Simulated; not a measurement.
# Se3TeNb2Na2, r2SCAN: a self-consistent calculation at fixed positions

Program: an electronic-structure code (development build), plane waves with its own PAW datasets. The cell is a crystal's, with a point defect. It was generated, and needn't be a real material.

## Input

Lengths are in Å, energies in eV and positions fractional. Keys for the starting density, mixing and convergence are left out.

```yaml
crystal:
  lattice:
    - [1.735195, 3.015957, -0.012067]
    - [-1.752315, 3.025842, -0.008109]
    - [-0.017497, -0.051492, 15.412518]
  atoms:
    - { symbol: Se, position: [0.35368, 0.341622, 0.14823] }
    - { symbol: Te, position: [0.655044, 0.668063, 0.648665] }
    - { symbol: Se, position: [0.289291, 0.310889, 0.351187] }
    - { symbol: Se, position: [0.674048, 0.631991, 0.857371] }
    - { symbol: Nb, position: [0.019616, 0.952469, 0.248136] }
    - { symbol: Nb, position: [0.988073, 0.009492, 0.752121] }
    - { symbol: Na, position: [0.977268, 0.984853, 0.010441] }
    - { symbol: Na, position: [0.952281, 0.053332, 0.502124] }
kpoints:
  mp_grid: { grid: [6, 6, 2], shift: [0.5, 0.5, 0.0] }
magnetization:
  spin_polarized: false
scf:
  occupations: { method: cold, width: 0.2738 }
  lower_state_search: "off"
hamiltonian:
  pseudopotentials: { kind: paw }
  xc: r2scan
basis:
  ecutwfc: 500
```

## Result

- Free energy: -35540.6404 eV per cell, -4442.5800 eV per atom (its zero depends on the PAW datasets)
- Energy extrapolated to zero smearing: -35540.6404 eV per cell
- Valence electrons: 108
- k-points at the start of the run: 36
- Spin: not polarised

Electrons near each atom are the smooth valence density's integral over a sphere (radii in Å: Se 1.40, Te 1.40, Nb 1.40, Na 1.40). The spheres may overlap, only waves up to 11 Å⁻¹ are summed, and the values aren't ionic charges.

| Atom | Electrons |
|---|---|
| Se 1 | 15.40 |
| Te 2 | 14.60 |
| Se 3 | 15.32 |
| Se 4 | 15.28 |
| Nb 5 | 11.57 |
| Nb 6 | 11.72 |
| Na 7 | 8.26 |
| Na 8 | 8.32 |

Long-wave Fourier components of the smooth valence density, as its integral over the cell times exp(-iG·r), in electrons:

| h k l | d, Å | Re | Im |
|---|---|---|---|
| 0 0 1 | 15.412 | 0.89 | -0.89 |
| 0 0 2 | 7.706 | -22.9 | -0.61 |
| 0 0 3 | 5.137 | -1.00 | -0.14 |
| 0 0 4 | 3.853 | -10.4 | -1.46 |
| 0 0 5 | 3.082 | -1.90 | 0.11 |
| 0 1 0 | 3.028 | 4.17 | -3.00 |
| 1 1 0 | 3.021 | 6.20 | 0.62 |
| 1 0 0 | 3.013 | 6.89 | 0.83 |
| 0 1 -1 | 2.972 | 23.3 | 4.96 |
| 0 1 1 | 2.970 | -28.2 | 2.08 |
| 1 1 -1 | 2.968 | -26.1 | -0.77 |
| 1 1 1 | 2.961 | 32.2 | 6.30 |
| 1 0 -1 | 2.960 | 28.4 | 2.45 |
| 1 0 1 | 2.954 | -32.3 | 0.50 |

This state isn't known to be the ground state.
